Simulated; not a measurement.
# Pd2F4, PBEsol +U with spin-orbit coupling: a self-consistent calculation at fixed positions

Program: an electronic-structure code (development build), plane waves with its own PAW datasets. The cell is a known structure type with other elements put in, then strained and with its atoms displaced. It was generated, and needn't be a real material. It carries a charge of -1 e.

## Input

Lengths are in Å, energies in eV and positions fractional. Keys for the starting density, mixing and convergence are left out.

```yaml
crystal:
  lattice:
    - [4.609767, -0.039492, 0.038962]
    - [-0.039492, 4.613593, 0.142355]
    - [0.025834, 0.094389, 3.178942]
  atoms:
    - { symbol: Pd, position: [0.005884, 0.010533, 0.95552], spin: 1, spin_axis: [0.00812, 0.02968, 0.99953] }
    - { symbol: Pd, position: [0.495249, 0.553155, 0.488625], spin: 1, spin_axis: [0.00812, 0.02968, 0.99953] }
    - { symbol: F, position: [0.299336, 0.305415, 0.946533] }
    - { symbol: F, position: [0.223664, 0.825673, 0.437018] }
    - { symbol: F, position: [0.710622, 0.700492, 0.938318] }
    - { symbol: F, position: [0.814079, 0.22116, 0.512331] }
kpoints:
  mp_grid: { grid: [4, 4, 6], shift: [0.0, 0.0, 0.5] }
magnetization:
  noncollinear: true
  spin_orbit: true
scf:
  occupations: { method: gaussian, width: 0.2311 }
hamiltonian:
  pseudopotentials: { kind: paw_fr }
  xc: pbesol
  hubbard:
    projectors: all-electron-ortho-atomic
    sites: [{ species: Pd, l: d, u_eff: 0.66 }]
total_charge: -1
basis:
  ecutwfc: 420
```

## Result

- Free energy: -16999.2822 eV per cell, -2833.2137 eV per atom (its zero depends on the PAW datasets)
- Energy extrapolated to zero smearing: -16999.2474 eV per cell
- Valence electrons: 65
- k-points at the start of the run: 96
- Spin: spinor wavefunctions
- Total spin moment of the cell: about (-0.5, 0.3, 0.2) μB

Electrons near each atom are the smooth valence density's integral over a sphere (radii in Å: Pd 1.40, F 0.96). The spheres may overlap, only waves up to 11 Å⁻¹ are summed, and the values aren't ionic charges. The spin moments are the program's own, under a smooth weight round each atom that overlaps its neighbours', so an atom can show some of a neighbour's spin and they needn't add up to the total.

| Atom | Electrons | Spin moment (x, y, z), μB |
|---|---|---|
| Pd 1 | 18.16 | 0.11, -0.08, -0.03 |
| Pd 2 | 18.27 | -0.48, 0.31, 0.21 |
| F 3 | 6.83 | -0.06, 0.04, 0.03 |
| F 4 | 6.91 | -0.07, 0.04, 0.03 |
| F 5 | 6.87 | -0.09, 0.06, 0.04 |
| F 6 | 6.80 | -0.02, 0.01, 0.01 |

Eigenvalues of the Hubbard occupation matrices (spin and orbital together):

- Pd 1 4d: 0.46 0.65 0.92 0.92 0.98 0.98 0.99 0.99 0.99 0.99
- Pd 2 4d: 0.45 0.70 0.85 0.95 0.98 0.98 0.98 0.99 0.99 0.99

Long-wave Fourier components of the smooth valence density, as the integral over the cell of the density times exp(-iG·r), in electrons:

| h k l | d, Å | Re | Im |
|---|---|---|---|
| 1 0 0 | 4.609 | 0.05 | -1.27 |
| 0 1 0 | 4.607 | 0.73 | 3.27 |
| 1 -1 0 | 3.288 | 26.1 | 4.40 |
| 1 1 0 | 3.229 | 25.6 | -7.40 |
| 0 0 1 | 3.174 | -0.75 | 4.67 |
| 0 1 1 | 2.691 | 16.4 | -1.71 |
| 1 0 1 | 2.636 | 12.8 | 2.39 |
| 1 0 -1 | 2.593 | 17.3 | -2.56 |
| 0 1 -1 | 2.543 | 11.1 | -4.76 |
| 1 1 1 | 2.328 | -15.8 | 2.42 |
| 1 -1 -1 | 2.320 | 16.8 | -9.31 |
| 2 0 0 | 2.304 | 2.97 | 2.17 |
| 0 2 0 | 2.303 | 2.05 | -4.45 |
| 1 -1 1 | 2.249 | 14.6 | 3.08 |

This state isn't known to be the ground state.
